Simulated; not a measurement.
# Fe2Rb2S4, r2SCAN: a self-consistent calculation at fixed positions

Program: an electronic-structure code (development build), plane waves with its own PAW datasets. The cell is strained, with displaced atoms. It was generated, and needn't be a real material.

## Input

Lengths are in Å, energies in eV and positions fractional. Keys for the starting density, mixing and convergence are left out.

```yaml
crystal:
  lattice:
    - [3.615641, 5.874724, -0.039298]
    - [3.655186, -5.899082, -0.016777]
    - [2.089911, 0.002814, -5.096938]
  atoms:
    - { symbol: Fe, position: [0.989435, 0.979071, 0.741642] }
    - { symbol: Fe, position: [0.002278, 0.003781, 0.267963] }
    - { symbol: Rb, position: [0.365165, 0.649125, 0.752569] }
    - { symbol: Rb, position: [0.644624, 0.350381, 0.267299] }
    - { symbol: S, position: [0.31633, 0.104822, 0.903354] }
    - { symbol: S, position: [0.890945, 0.663778, 0.617239] }
    - { symbol: S, position: [0.686289, 0.896585, 0.089684] }
    - { symbol: S, position: [0.086404, 0.282082, 0.422728] }
kpoints:
  mp_grid: { grid: [3, 3, 4], shift: [0.5, 0.0, 0.0] }
magnetization:
  spin_polarized: false
scf:
  occupations: { method: fermi_dirac }
  lower_state_search: "off"
hamiltonian:
  pseudopotentials: { kind: paw }
  xc: r2scan
basis:
  ecutwfc: 500
```

## Result

- Free energy: -19155.2145 eV per cell, -2394.4018 eV per atom (its zero depends on the PAW datasets)
- Energy extrapolated to zero smearing: -19155.0530 eV per cell
- Valence electrons: 74
- k-points at the start of the run: 19
- Spin: not polarised

Electrons near each atom are the smooth valence density's integral over a sphere (radii in Å: Fe 1.40, Rb 1.40, S 1.32). The spheres may overlap, only waves up to 11 Å⁻¹ are summed, and the values aren't ionic charges.

| Atom | Electrons |
|---|---|
| Fe 1 | 15.82 |
| Fe 2 | 15.70 |
| Rb 3 | 7.46 |
| Rb 4 | 7.46 |
| S 5 | 5.21 |
| S 6 | 5.25 |
| S 7 | 5.24 |
| S 8 | 5.40 |

Long-wave Fourier components of the smooth valence density, as its integral over the cell times exp(-iG·r), in electrons:

| h k l | d, Å | Re | Im |
|---|---|---|---|
| 1 -1 0 | 5.887 | 30.2 | -0.99 |
| 0 1 0 | 5.846 | 24.7 | 0.94 |
| 1 0 0 | 5.808 | 23.9 | 1.65 |
| 0 0 1 | 5.081 | -2.69 | 1.24 |
| 0 1 1 | 4.691 | -7.39 | 0.49 |
| 1 0 1 | 4.685 | -0.66 | -0.42 |
| 1 -1 1 | 3.854 | -3.49 | 0.59 |
| 1 -1 -1 | 3.839 | -0.49 | 0.24 |
| 1 1 1 | 3.486 | -5.46 | -0.04 |
| 1 -2 0 | 3.398 | 31.7 | -0.51 |
| 2 -1 0 | 3.376 | 31.1 | -0.60 |
| 1 1 0 | 3.353 | 23.0 | 0.45 |
| 0 1 -1 | 3.323 | 14.6 | 1.92 |
| 1 0 -1 | 3.311 | -15.2 | -0.53 |

This state isn't known to be the ground state.
